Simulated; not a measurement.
# SC2H6, PBEsol: a self-consistent calculation at fixed positions

Program: an electronic-structure code (development build), plane waves with its own PAW datasets. The system is an isolated atom, molecule or cluster in a periodic box.

## Input

Lengths are in Å, energies in eV and positions fractional. Keys for the starting density, mixing and convergence are left out.

```yaml
crystal:
  lattice:
    - [15.76366, 0.0, 0.0]
    - [0.0, 15.76366, 0.0]
    - [0.0, 0.0, 15.76366]
  atoms:
    - { symbol: S, position: [0.5, 0.5, 0.5] }
    - { symbol: C, position: [0.5, 0.5, 0.611580794] }
    - { symbol: H, position: [0.5, 0.565272865, 0.6343991] }
    - { symbol: H, position: [0.443472041, 0.467363568, 0.6343991] }
    - { symbol: H, position: [0.556527959, 0.467363568, 0.6343991] }
    - { symbol: C, position: [0.5, 0.5, 0.388419206] }
    - { symbol: H, position: [0.5, 0.565272865, 0.3656009] }
    - { symbol: H, position: [0.556527959, 0.467363568, 0.3656009] }
    - { symbol: H, position: [0.443472041, 0.467363568, 0.3656009] }
kpoints:
  mp_grid: { grid: [1, 1, 1], shift: [0.0, 0.0, 0.0] }
magnetization:
  spin_polarized: false
scf:
  occupations: { method: fermi_dirac }
  lower_state_search: "off"
hamiltonian:
  pseudopotentials: { kind: paw }
  xc: pbesol
basis:
  ecutwfc: 420
```

## Result

- Free energy: -1470.0191 eV per cell, -163.3355 eV per atom (its zero depends on the PAW datasets)
- Energy extrapolated to zero smearing: -1470.0179 eV per cell
- Valence electrons: 20
- k-points at the start of the run: 1
- Spin: not polarised

Electrons near each atom are the smooth valence density's integral over a sphere (radii in Å: S 1.32, C 1.06, H 0.66). The spheres may overlap, only waves up to 11 Å⁻¹ are summed, and the values aren't ionic charges.

| Atom | Electrons |
|---|---|
| S 1 | 5.88 |
| C 2 | 4.47 |
| H 3 | 0.87 |
| H 4 | 0.87 |
| H 5 | 0.87 |
| C 6 | 4.47 |
| H 7 | 0.87 |
| H 8 | 0.87 |
| H 9 | 0.87 |

Long-wave Fourier components of the smooth valence density, as its integral over the cell times exp(-iG·r), in electrons:

| h k l | d, Å | Re | Im |
|---|---|---|---|
| 0 0 1 | 15.764 | -15.8 | 0.00 |
| 0 1 0 | 15.764 | -19.3 | -0.01 |
| 1 0 0 | 15.764 | -19.3 | 0.00 |
| 0 1 1 | 11.147 | 15.3 | 0.01 |
| 0 1 -1 | 11.147 | 15.3 | 0.01 |
| 1 0 1 | 11.147 | 15.3 | 0.00 |
| 1 0 -1 | 11.147 | 15.3 | 0.00 |
| 1 1 0 | 11.147 | 18.6 | -0.03 |
| 1 -1 0 | 11.147 | 18.6 | 0.03 |
| 1 1 1 | 9.101 | -14.8 | 0.02 |
| 1 1 -1 | 9.101 | -14.8 | 0.02 |
| 1 -1 1 | 9.101 | -14.8 | -0.02 |
| 1 -1 -1 | 9.101 | -14.8 | -0.02 |
| 0 0 2 | 7.882 | 6.25 | 0.00 |

This state isn't known to be the ground state.
